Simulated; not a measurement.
# DyMn2, PBE: a self-consistent calculation at fixed positions

Program: an electronic-structure code (development build), plane waves with its own PAW datasets. The cell is a known structure type with other elements put in, at an estimated volume. It was generated, and needn't be a real material.

## Input

Lengths are in Å, energies in eV and positions fractional. Keys for the starting density, mixing and convergence are left out.

```yaml
crystal:
  lattice:
    - [0.0, 3.430074, 0.0]
    - [3.430074, 0.0, 0.0]
    - [1.715037, 1.715037, -4.278513]
  atoms:
    - { symbol: Dy, position: [0.0, 0.0, 0.0] }
    - { symbol: Mn, position: [0.327, 0.327, 0.346] }
    - { symbol: Mn, position: [0.673, 0.673, 0.654] }
kpoints:
  mp_grid: { grid: [6, 6, 4], shift: [0.0, 0.0, 0.0] }
magnetization:
  spin_polarized: false
scf:
  occupations: { method: fermi_dirac }
  lower_state_search: "off"
hamiltonian:
  pseudopotentials: { kind: paw }
  xc: pbe
basis:
  ecutwfc: 420
```

## Result

- Free energy: -18397.3600 eV per cell, -6132.4533 eV per atom (its zero depends on the PAW datasets)
- Energy extrapolated to zero smearing: -18397.0174 eV per cell
- Valence electrons: 50
- k-points at the start of the run: 47
- Spin: not polarised

Electrons near each atom are the smooth valence density's integral over a sphere (radii in Å: Dy 1.40, Mn 1.40). The spheres may overlap, only waves up to 11 Å⁻¹ are summed, and the values aren't ionic charges.

| Atom | Electrons |
|---|---|
| Dy 1 | 18.20 |
| Mn 2 | 14.41 |
| Mn 3 | 14.41 |

Long-wave Fourier components of the smooth valence density, as its integral over the cell times exp(-iG·r), in electrons:

| h k l | d, Å | Re | Im |
|---|---|---|---|
| 0 0 1 | 4.279 | 1.53 | 0.00 |
| 0 1 0 | 3.184 | 3.16 | 0.00 |
| 0 1 1 | 3.184 | 3.16 | 0.00 |
| 1 0 0 | 3.184 | 3.16 | 0.00 |
| 1 0 1 | 3.184 | 3.16 | 0.00 |
| 1 1 1 | 2.425 | 28.4 | 0.00 |
| 1 -1 0 | 2.425 | 28.4 | 0.00 |
| 0 1 2 | 2.193 | 25.7 | 0.00 |
| 0 1 -1 | 2.193 | 25.7 | 0.00 |
| 1 0 2 | 2.193 | 25.7 | 0.00 |
| 1 0 -1 | 2.193 | 25.7 | 0.00 |
| 0 0 2 | 2.139 | 3.71 | 0.00 |
| 1 1 0 | 2.110 | 0.28 | 0.00 |
| 1 1 2 | 2.110 | 0.28 | 0.00 |

This state isn't known to be the ground state.
